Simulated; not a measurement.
# Ge8Ag8La8, a composed functional: a self-consistent calculation at fixed positions

Program: an electronic-structure code (development build), plane waves with its own PAW datasets. The cell is a slab in vacuum. It was generated, and needn't be a real material.

## Input

Lengths are in Å, energies in eV and positions fractional. Keys for the starting density, mixing and convergence are left out.

```yaml
crystal:
  lattice:
    - [4.603535, 0.0, 0.0]
    - [0.232131, 8.097725, 0.0]
    - [0.0, 0.0, 31.35807954]
  atoms:
    - { symbol: Ge, position: [0.25184, 0.450453, 0.35803926] }
    - { symbol: Ge, position: [0.779532, 0.455469, 0.4786913] }
    - { symbol: Ge, position: [0.233257, 0.513275, 0.60187895] }
    - { symbol: Ge, position: [0.700115, 0.452309, 0.71911801] }
    - { symbol: Ge, position: [0.212752, 0.970631, 0.27435419] }
    - { symbol: Ge, position: [0.734485, 0.984382, 0.38842631] }
    - { symbol: Ge, position: [0.254846, 0.977602, 0.5231318] }
    - { symbol: Ge, position: [0.732945, 0.992207, 0.64349338] }
    - { symbol: Ag, position: [0.272568, 0.024135, 0.33902653] }
    - { symbol: Ag, position: [0.741249, 0.016268, 0.47214556] }
    - { symbol: Ag, position: [0.20467, 0.048306, 0.60124932] }
    - { symbol: Ag, position: [0.688063, 0.052142, 0.72893748] }
    - { symbol: Ag, position: [0.252434, 0.491523, 0.27106252] }
    - { symbol: Ag, position: [0.74074, 0.489125, 0.39123956] }
    - { symbol: Ag, position: [0.240402, 0.47898, 0.51780345] }
    - { symbol: Ag, position: [0.766319, 0.538097, 0.643091] }
    - { symbol: La, position: [0.752836, 0.241433, 0.31080857] }
    - { symbol: La, position: [0.179405, 0.281983, 0.4362516] }
    - { symbol: La, position: [0.747019, 0.261115, 0.56160237] }
    - { symbol: La, position: [0.238267, 0.278503, 0.68250558] }
    - { symbol: La, position: [0.771266, 0.739658, 0.29914805] }
    - { symbol: La, position: [0.255599, 0.756789, 0.43094632] }
    - { symbol: La, position: [0.726803, 0.753106, 0.56265488] }
    - { symbol: La, position: [0.224683, 0.802809, 0.67733784] }
kpoints:
  mp_grid: { grid: [4, 3, 1], shift: [0.5, 0.5, 0.0] }
magnetization:
  spin_polarized: false
scf:
  occupations: { method: fermi_dirac, width: 0.1462 }
  lower_state_search: "off"
hamiltonian:
  pseudopotentials: { kind: paw }
  xc: { exchange: r2scan, correlation: pbe }
efield:
  axis: 3
  dipole_correction: true
basis:
  ecutwfc: 500
```

## Result

- Free energy: -145364.6906 eV per cell, -6056.8621 eV per atom (its zero depends on the PAW datasets)
- Energy extrapolated to zero smearing: -145364.2494 eV per cell
- Valence electrons: 352
- k-points at the start of the run: 6
- Spin: not polarised

Electrons near each atom are the smooth valence density's integral over a sphere (radii in Å: Ge 1.40, Ag 1.40, La 1.40). The spheres may overlap, only waves up to 11 Å⁻¹ are summed, and the values aren't ionic charges.

| Atom | Electrons |
|---|---|
| Ge 1 | 13.11 |
| Ge 2 | 13.18 |
| Ge 3 | 13.08 |
| Ge 4 | 12.86 |
| Ge 5 | 13.33 |
| Ge 6 | 12.94 |
| Ge 7 | 12.97 |
| Ge 8 | 13.08 |
| Ag 9 | 18.47 |
| Ag 10 | 18.10 |
| Ag 11 | 18.29 |
| Ag 12 | 17.98 |
| Ag 13 | 18.04 |
| Ag 14 | 18.26 |
| Ag 15 | 18.24 |
| Ag 16 | 18.28 |
| La 17 | 8.19 |
| La 18 | 8.30 |
| La 19 | 8.14 |
| La 20 | 8.22 |
| La 21 | 8.14 |
| La 22 | 8.08 |
| La 23 | 8.16 |
| La 24 | 8.15 |

Long-wave Fourier components of the smooth valence density, as the integral over the cell of the density times exp(-iG·r), in electrons:

| h k l | d, Å | Re | Im |
|---|---|---|---|
| 0 0 1 | 31.358 | -222 | -4.95 |
| 0 0 2 | 15.679 | -3.06 | -1.70 |
| 0 0 3 | 10.453 | 76.9 | 10.3 |
| 0 1 0 | 8.098 | -0.66 | -20.5 |
| 0 1 1 | 7.840 | 7.63 | 17.7 |
| 0 1 -1 | 7.840 | -1.28 | 6.31 |
| 0 0 4 | 7.840 | -4.19 | -6.56 |
| 0 1 2 | 7.195 | -0.47 | 1.29 |
| 0 1 -2 | 7.195 | -12.0 | 0.87 |
| 0 1 3 | 6.402 | -10.5 | -4.48 |
| 0 1 -3 | 6.402 | 17.9 | 1.48 |
| 0 0 5 | 6.272 | -38.7 | -4.73 |
| 0 1 4 | 5.632 | 4.24 | -14.8 |
| 0 1 -4 | 5.632 | 1.35 | 1.11 |

This state isn't known to be the ground state.
